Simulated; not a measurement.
# Si2Mo10B4, PBE: a self-consistent calculation at fixed positions

Program: an electronic-structure code (development build), plane waves with its own PAW datasets. The cell is disordered. It was generated, and needn't be a real material.

## Input

Lengths are in Å, energies in eV and positions fractional. Keys for the starting density, mixing and convergence are left out.

```yaml
crystal:
  lattice:
    - [6.028945, 1.019088, -0.193117]
    - [-0.037501, 6.251122, -0.140377]
    - [0.243975, -0.429105, 5.901292]
  atoms:
    - { symbol: Si, position: [0.841122, 0.586695, 0.664778] }
    - { symbol: Si, position: [0.675567, 0.19322, 0.424707] }
    - { symbol: Mo, position: [0.178995, 0.869611, 0.467928] }
    - { symbol: Mo, position: [0.667547, 0.872381, 0.168499] }
    - { symbol: Mo, position: [0.262027, 0.840619, 0.027582] }
    - { symbol: Mo, position: [0.632908, 0.411048, 0.922898] }
    - { symbol: Mo, position: [0.513055, 0.553259, 0.344136] }
    - { symbol: Mo, position: [0.264508, 0.523982, 0.698407] }
    - { symbol: Mo, position: [0.99931, 0.55003, 0.058589] }
    - { symbol: Mo, position: [0.01177, 0.225559, 0.723423] }
    - { symbol: Mo, position: [0.289107, 0.236386, 0.20963] }
    - { symbol: Mo, position: [0.439933, 0.084522, 0.759947] }
    - { symbol: B, position: [0.649975, 0.828083, 0.533939] }
    - { symbol: B, position: [0.542554, 0.728311, 0.781329] }
    - { symbol: B, position: [0.793377, 0.064866, 0.922308] }
    - { symbol: B, position: [0.983874, 0.83748, 0.781632] }
kpoints:
  mp_grid: { grid: [3, 3, 3], shift: [0.5, 0.0, 0.0] }
magnetization:
  spin_polarized: false
scf:
  occupations: { method: fermi_dirac }
  lower_state_search: "off"
hamiltonian:
  pseudopotentials: { kind: paw }
  xc: pbe
basis:
  ecutwfc: 420
```

## Result

- Free energy: -51446.1654 eV per cell, -3215.3853 eV per atom (its zero depends on the PAW datasets)
- Energy extrapolated to zero smearing: -51445.9571 eV per cell
- Valence electrons: 160
- k-points at the start of the run: 14
- Spin: not polarised

Electrons near each atom are the smooth valence density's integral over a sphere (radii in Å: Si 1.40, Mo 1.40, B 1.15). The spheres may overlap, only waves up to 11 Å⁻¹ are summed, and the values aren't ionic charges.

| Atom | Electrons |
|---|---|
| Si 1 | 4.48 |
| Si 2 | 3.63 |
| Mo 3 | 12.80 |
| Mo 4 | 13.00 |
| Mo 5 | 13.09 |
| Mo 6 | 13.16 |
| Mo 7 | 13.09 |
| Mo 8 | 13.12 |
| Mo 9 | 12.91 |
| Mo 10 | 13.09 |
| Mo 11 | 12.65 |
| Mo 12 | 13.09 |
| B 13 | 3.20 |
| B 14 | 3.33 |
| B 15 | 3.03 |
| B 16 | 3.17 |

Long-wave Fourier components of the smooth valence density, as its integral over the cell times exp(-iG·r), in electrons:

| h k l | d, Å | Re | Im |
|---|---|---|---|
| 0 1 0 | 6.143 | -5.65 | 5.22 |
| 1 0 0 | 6.037 | -13.3 | -20.7 |
| 0 0 1 | 5.895 | 15.5 | 7.65 |
| 1 1 0 | 4.703 | -0.08 | -6.11 |
| 0 1 -1 | 4.473 | -18.9 | 0.14 |
| 1 0 1 | 4.244 | 4.15 | 16.9 |
| 1 0 -1 | 4.191 | -2.35 | -0.92 |
| 0 1 1 | 4.063 | 9.46 | -2.38 |
| 1 -1 0 | 3.995 | -2.28 | -4.39 |
| 1 1 -1 | 3.796 | -13.2 | -5.77 |
| 1 1 1 | 3.567 | -10.7 | 6.97 |
| 1 -1 1 | 3.421 | -14.9 | -21.0 |
| 1 -1 -1 | 3.203 | -8.86 | 5.02 |
| 0 2 0 | 3.071 | 5.89 | 6.76 |

This state isn't known to be the ground state.
